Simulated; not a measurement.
# Rh2Cu4Ge2Se8, PBE +U: a self-consistent calculation at fixed positions

Program: an electronic-structure code (development build), plane waves with its own PAW datasets. The cell is a known structure type with other elements put in, at an estimated volume. It was generated, and needn't be a real material.

## Input

Lengths are in Å, energies in eV and positions fractional. Keys for the starting density, mixing and convergence are left out.

```yaml
crystal:
  lattice:
    - [7.942468, 0.0, 0.0]
    - [0.0, 6.774703, 0.0]
    - [0.0, 0.0, 6.473143]
  atoms:
    - { symbol: Rh, position: [0.0, 0.6609, 0.4996] }
    - { symbol: Rh, position: [0.5, 0.3391, 0.9996] }
    - { symbol: Cu, position: [0.25186, 0.17587, 0.49469] }
    - { symbol: Cu, position: [0.24814, 0.82413, 0.99469] }
    - { symbol: Cu, position: [0.74814, 0.17587, 0.49469] }
    - { symbol: Cu, position: [0.75186, 0.82413, 0.99469] }
    - { symbol: Ge, position: [0.0, 0.32461, 0.0008] }
    - { symbol: Ge, position: [0.5, 0.67539, 0.5008] }
    - { symbol: Se, position: [0.2345, 0.1606, 0.1266] }
    - { symbol: Se, position: [0.2655, 0.8394, 0.6266] }
    - { symbol: Se, position: [0.7655, 0.1606, 0.1266] }
    - { symbol: Se, position: [0.7345, 0.8394, 0.6266] }
    - { symbol: Se, position: [0.0, 0.3117, 0.6455] }
    - { symbol: Se, position: [0.5, 0.6883, 0.1455] }
    - { symbol: Se, position: [0.0, 0.6487, 0.1116] }
    - { symbol: Se, position: [0.5, 0.3513, 0.6116] }
kpoints:
  mp_grid: { grid: [3, 3, 3], shift: [0.5, 0.0, 0.5] }
magnetization:
  spin_polarized: false
scf:
  occupations: { method: fermi_dirac, width: 0.0169 }
  lower_state_search: "off"
hamiltonian:
  pseudopotentials: { kind: paw }
  xc: pbe
  hubbard:
    projectors: all-electron-ortho-atomic
    sites: [{ species: Cu, l: d, u: 1.97, j: 0.73 }]
basis:
  ecutwfc: 420
```

## Result

- Free energy: -91649.1046 eV per cell, -5728.0690 eV per atom (its zero depends on the PAW datasets)
- Energy extrapolated to zero smearing: -91649.0909 eV per cell
- Valence electrons: 266
- k-points at the start of the run: 8
- Spin: not polarised

Electrons near each atom are the smooth valence density's integral over a sphere (radii in Å: Rh 1.40, Cu 1.40, Ge 1.40, Se 1.40). The spheres may overlap, only waves up to 11 Å⁻¹ are summed, and the values aren't ionic charges.

| Atom | Electrons |
|---|---|
| Rh 1 | 16.05 |
| Rh 2 | 16.05 |
| Cu 3 | 18.60 |
| Cu 4 | 18.60 |
| Cu 5 | 18.60 |
| Cu 6 | 18.60 |
| Ge 7 | 13.32 |
| Ge 8 | 13.32 |
| Se 9 | 15.15 |
| Se 10 | 15.15 |
| Se 11 | 15.15 |
| Se 12 | 15.15 |
| Se 13 | 15.18 |
| Se 14 | 15.18 |
| Se 15 | 15.17 |
| Se 16 | 15.17 |

Eigenvalues of the Hubbard occupation matrices (for one spin):

- Cu 3 3d: 0.97 0.97 0.98 0.99 0.99
- Cu 4 3d: 0.97 0.97 0.98 0.99 0.99
- Cu 5 3d: 0.97 0.97 0.98 0.99 0.99
- Cu 6 3d: 0.97 0.97 0.98 0.99 0.99

Long-wave Fourier components of the smooth valence density, as its integral over the cell times exp(-iG·r), in electrons:

| h k l | d, Å | Re | Im |
|---|---|---|---|
| 0 1 0 | 6.775 | 7.00 | 0.00 |
| 1 1 0 | 5.154 | 0.00 | -4.17 |
| 1 -1 0 | 5.154 | 0.00 | 4.17 |
| 1 0 1 | 5.018 | 3.98 | 0.04 |
| 1 0 -1 | 5.018 | 3.98 | -0.04 |
| 0 1 1 | 4.680 | -0.86 | 15.8 |
| 0 1 -1 | 4.680 | 0.86 | 15.8 |
| 1 1 1 | 4.032 | 0.35 | 0.30 |
| 1 1 -1 | 4.032 | 0.35 | -0.30 |
| 1 -1 1 | 4.032 | 0.35 | 0.30 |
| 1 -1 -1 | 4.032 | 0.35 | -0.30 |
| 2 0 0 | 3.971 | -16.1 | 0.00 |
| 2 1 0 | 3.426 | -96.8 | 0.00 |
| 2 -1 0 | 3.426 | -96.8 | 0.00 |

This state isn't known to be the ground state.
